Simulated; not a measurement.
# La3Mg3Ag3, r2SCAN: a self-consistent calculation at fixed positions

Program: an electronic-structure code (development build), plane waves with its own PAW datasets. The cell is a known structure type with other elements put in, then strained and with its atoms displaced. It was generated, and needn't be a real material.

## Input

Lengths are in Å, energies in eV and positions fractional. Keys for the starting density, mixing and convergence are left out.

```yaml
crystal:
  lattice:
    - [8.070024, -0.000651, -0.010921]
    - [-4.035576, 6.966757, 0.002651]
    - [-0.005959, -0.00177, 4.378133]
  atoms:
    - { symbol: La, position: [0.596301, 0.006004, 0.976078] }
    - { symbol: La, position: [0.418145, 0.423235, 0.969939] }
    - { symbol: La, position: [0.991285, 0.573622, 0.005802] }
    - { symbol: Mg, position: [0.263956, 0.002816, 0.515518] }
    - { symbol: Mg, position: [0.749153, 0.750056, 0.505333] }
    - { symbol: Mg, position: [0.976347, 0.218188, 0.486987] }
    - { symbol: Ag, position: [0.369837, 0.68298, 0.526944] }
    - { symbol: Ag, position: [0.664406, 0.323869, 0.463335] }
    - { symbol: Ag, position: [0.969146, 0.01072, 0.955258] }
kpoints:
  mp_grid: { grid: [3, 3, 4], shift: [0.0, 0.0, 0.5] }
magnetization:
  spin_polarized: false
scf:
  occupations: { method: fermi_dirac }
  lower_state_search: "off"
hamiltonian:
  pseudopotentials: { kind: paw }
  xc: r2scan
basis:
  ecutwfc: 500
```

## Result

- Free energy: -47386.9214 eV per cell, -5265.2135 eV per atom (its zero depends on the PAW datasets)
- Energy extrapolated to zero smearing: -47386.7816 eV per cell
- Valence electrons: 120
- k-points at the start of the run: 18
- Spin: not polarised

Electrons near each atom are the smooth valence density's integral over a sphere (radii in Å: La 1.40, Mg 1.40, Ag 1.40). The spheres may overlap, only waves up to 11 Å⁻¹ are summed, and the values aren't ionic charges.

| Atom | Electrons |
|---|---|
| La 1 | 8.18 |
| La 2 | 8.13 |
| La 3 | 8.10 |
| Mg 4 | 8.82 |
| Mg 5 | 8.92 |
| Mg 6 | 8.94 |
| Ag 7 | 18.14 |
| Ag 8 | 18.15 |
| Ag 9 | 18.14 |

Long-wave Fourier components of the smooth valence density, as its integral over the cell times exp(-iG·r), in electrons:

| h k l | d, Å | Re | Im |
|---|---|---|---|
| 1 -1 0 | 6.984 | 3.44 | 6.67 |
| 1 0 0 | 6.983 | -1.69 | 8.24 |
| 0 1 0 | 6.966 | 6.61 | -1.33 |
| 0 0 1 | 4.378 | -21.0 | 5.78 |
| 2 -1 0 | 4.035 | 26.1 | 6.42 |
| 1 -2 0 | 4.026 | 28.8 | -0.64 |
| 1 1 0 | 4.025 | 31.0 | -6.58 |
| 1 0 -1 | 3.714 | 15.6 | -1.04 |
| 1 -1 -1 | 3.713 | 20.3 | -2.77 |
| 0 1 -1 | 3.708 | 17.8 | -6.87 |
| 1 -1 1 | 3.706 | 9.76 | 8.00 |
| 0 1 1 | 3.705 | 7.40 | 3.56 |
| 1 0 1 | 3.705 | 24.5 | 2.03 |
| 2 -2 0 | 3.492 | -1.47 | 11.7 |

This state isn't known to be the ground state.
